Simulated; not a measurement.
# Gd2Ni2Sb2, PBE +U: a self-consistent calculation at fixed positions

Program: an electronic-structure code (development build), plane waves with its own PAW datasets. The cell is a known structure type with other elements put in, at an estimated volume. It was generated, and needn't be a real material.

## Input

Lengths are in Å, energies in eV and positions fractional. Keys for the starting density, mixing and convergence are left out.

```yaml
crystal:
  lattice:
    - [3.19023379, 6.38046758, 3.19023379]
    - [3.19023379, 0.0, 3.19023379]
    - [-3.19023379, 0.0, 3.19023379]
  atoms:
    - { symbol: Gd, position: [0.0, 0.5, 0.5], spin: 7.0 }
    - { symbol: Gd, position: [0.5, 0.5, 0.0], spin: -7.0 }
    - { symbol: Ni, position: [0.25, 0.25, 0.0], spin: 2.0 }
    - { symbol: Ni, position: [0.75, 0.25, 0.5], spin: -2.0 }
    - { symbol: Sb, position: [0.0, 0.0, 0.0] }
    - { symbol: Sb, position: [0.5, 0.0, 0.5] }
kpoints:
  mp_grid: { grid: [3, 5, 4], shift: [0.0, 0.5, 0.0] }
magnetization:
  spin_polarized: true
scf:
  occupations: { method: fermi_dirac }
hamiltonian:
  pseudopotentials: { kind: paw }
  xc: pbe
  hubbard:
    projectors: all-electron-ortho-atomic
    sites:
      - { species: Gd, l: f, u_eff: 7.17 }
      - { species: Ni, l: d, u_eff: 2.0 }
basis:
  ecutwfc: 420
```

## Result

- Free energy: -43315.8572 eV per cell, -7219.3095 eV per atom (its zero depends on the PAW datasets)
- Energy extrapolated to zero smearing: -43315.8516 eV per cell
- Valence electrons: 102
- k-points at the start of the run: 24
- Spin: collinear
- Total spin moment of the cell: about 0.0 μB

Electrons near each atom are the smooth valence density's integral over a sphere (radii in Å: Gd 1.40, Ni 1.38, Sb 1.40). The spheres may overlap, only waves up to 11 Å⁻¹ are summed, and the values aren't ionic charges. The spin moments are the program's own, from other spheres that don't overlap.

| Atom | Electrons | Spin moment, μB |
|---|---|---|
| Gd 1 | 15.82 | 7.04 |
| Gd 2 | 15.82 | -7.04 |
| Ni 3 | 17.79 | 0.00 |
| Ni 4 | 17.79 | 0.00 |
| Sb 5 | 13.25 | -0.01 |
| Sb 6 | 13.25 | 0.01 |

Long-wave Fourier components of the smooth valence density, as its integral over the cell times exp(-iG·r), in electrons:

| h k l | d, Å | Re | Im |
|---|---|---|---|
| 0 1 0 | 3.684 | -3.57 | -29.9 |
| 1 0 1 | 3.684 | -3.57 | -29.9 |
| 1 0 -1 | 3.684 | -3.57 | -29.9 |
| 2 1 0 | 3.684 | -3.57 | 29.9 |
| 1 1 1 | 3.190 | 12.4 | 0.00 |
| 1 1 -1 | 3.190 | 12.4 | 0.00 |
| 2 0 0 | 3.190 | 12.4 | 0.00 |
| 0 0 2 | 2.256 | 51.7 | 0.00 |
| 1 -1 1 | 2.256 | 51.7 | 0.00 |
| 1 -1 -1 | 2.256 | 51.7 | 0.00 |
| 2 2 0 | 2.256 | 51.7 | 0.00 |
| 3 1 1 | 2.256 | 51.7 | 0.00 |
| 3 1 -1 | 2.256 | 51.7 | 0.00 |
| 0 1 2 | 1.924 | -1.09 | -20.2 |

This state isn't known to be the ground state.
